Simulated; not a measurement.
# NbSrF6, a composed functional +U: a self-consistent calculation at fixed positions

Program: an electronic-structure code (development build), plane waves with its own PAW datasets. The cell is a known structure type with other elements put in, at an estimated volume. It was generated, and needn't be a real material.

## Input

Lengths are in Å, energies in eV and positions fractional. Keys for the starting density, mixing and convergence are left out.

```yaml
crystal:
  lattice:
    - [2.7886903, 4.83015159, 0.0]
    - [-2.7886903, 4.83015159, 0.0]
    - [0.0, -3.22010072, 4.93107931]
  atoms:
    - { symbol: Nb, position: [0.0, 0.0, 0.0] }
    - { symbol: Sr, position: [0.5, 0.5, 0.5] }
    - { symbol: F, position: [0.22, 0.63, 0.775] }
    - { symbol: F, position: [0.925, 0.22, 0.775] }
    - { symbol: F, position: [0.63, 0.925, 0.775] }
    - { symbol: F, position: [0.78, 0.37, 0.225] }
    - { symbol: F, position: [0.075, 0.78, 0.225] }
    - { symbol: F, position: [0.37, 0.075, 0.225] }
kpoints:
  mp_grid: { grid: [4, 4, 4], shift: [0.0, 0.0, 0.5] }
magnetization:
  spin_polarized: false
scf:
  occupations: { method: fermi_dirac }
  lower_state_search: "off"
hamiltonian:
  pseudopotentials: { kind: paw }
  xc: { exchange: rpbe, correlation: lda }
  hubbard:
    projectors: all-electron-ortho-atomic
    sites: [{ species: Nb, l: d, u_eff: 0.7 }]
basis:
  ecutwfc: 420
```

## Result

- Free energy: -13127.7688 eV per cell, -1640.9711 eV per atom (its zero depends on the PAW datasets)
- Energy extrapolated to zero smearing: -13127.6361 eV per cell
- Valence electrons: 65
- k-points at the start of the run: 12
- Spin: not polarised

Electrons near each atom are the smooth valence density's integral over a sphere (radii in Å: Nb 1.40, Sr 1.40, F 0.96). The spheres may overlap, only waves up to 11 Å⁻¹ are summed, and the values aren't ionic charges.

| Atom | Electrons |
|---|---|
| Nb 1 | 11.78 |
| Sr 2 | 8.08 |
| F 3 | 6.77 |
| F 4 | 6.77 |
| F 5 | 6.77 |
| F 6 | 6.77 |
| F 7 | 6.77 |
| F 8 | 6.77 |

Eigenvalues of the Hubbard occupation matrices (for one spin):

- Nb 1 4d: 0.26 0.26 0.29 0.29 0.35

Long-wave Fourier components of the smooth valence density, as its integral over the cell times exp(-iG·r), in electrons:

| h k l | d, Å | Re | Im |
|---|---|---|---|
| 0 0 1 | 4.931 | 8.61 | 0.00 |
| 1 0 0 | 4.592 | 7.50 | 0.00 |
| 0 1 0 | 4.592 | 7.50 | 0.00 |
| 1 1 -1 | 4.592 | 7.50 | 0.00 |
| 1 0 -1 | 4.044 | 17.8 | 0.00 |
| 0 1 -1 | 4.044 | 17.8 | 0.00 |
| 1 1 0 | 4.044 | 17.8 | 0.00 |
| 0 1 1 | 2.936 | 9.59 | 0.00 |
| 1 0 1 | 2.936 | 9.59 | 0.00 |
| 1 1 -2 | 2.936 | 9.59 | 0.00 |
| 1 -1 0 | 2.789 | -4.36 | 0.00 |
| 2 1 -1 | 2.789 | -4.36 | 0.00 |
| 1 2 -1 | 2.789 | -4.36 | 0.00 |
| 0 1 -2 | 2.523 | -1.41 | 0.00 |

This state isn't known to be the ground state.
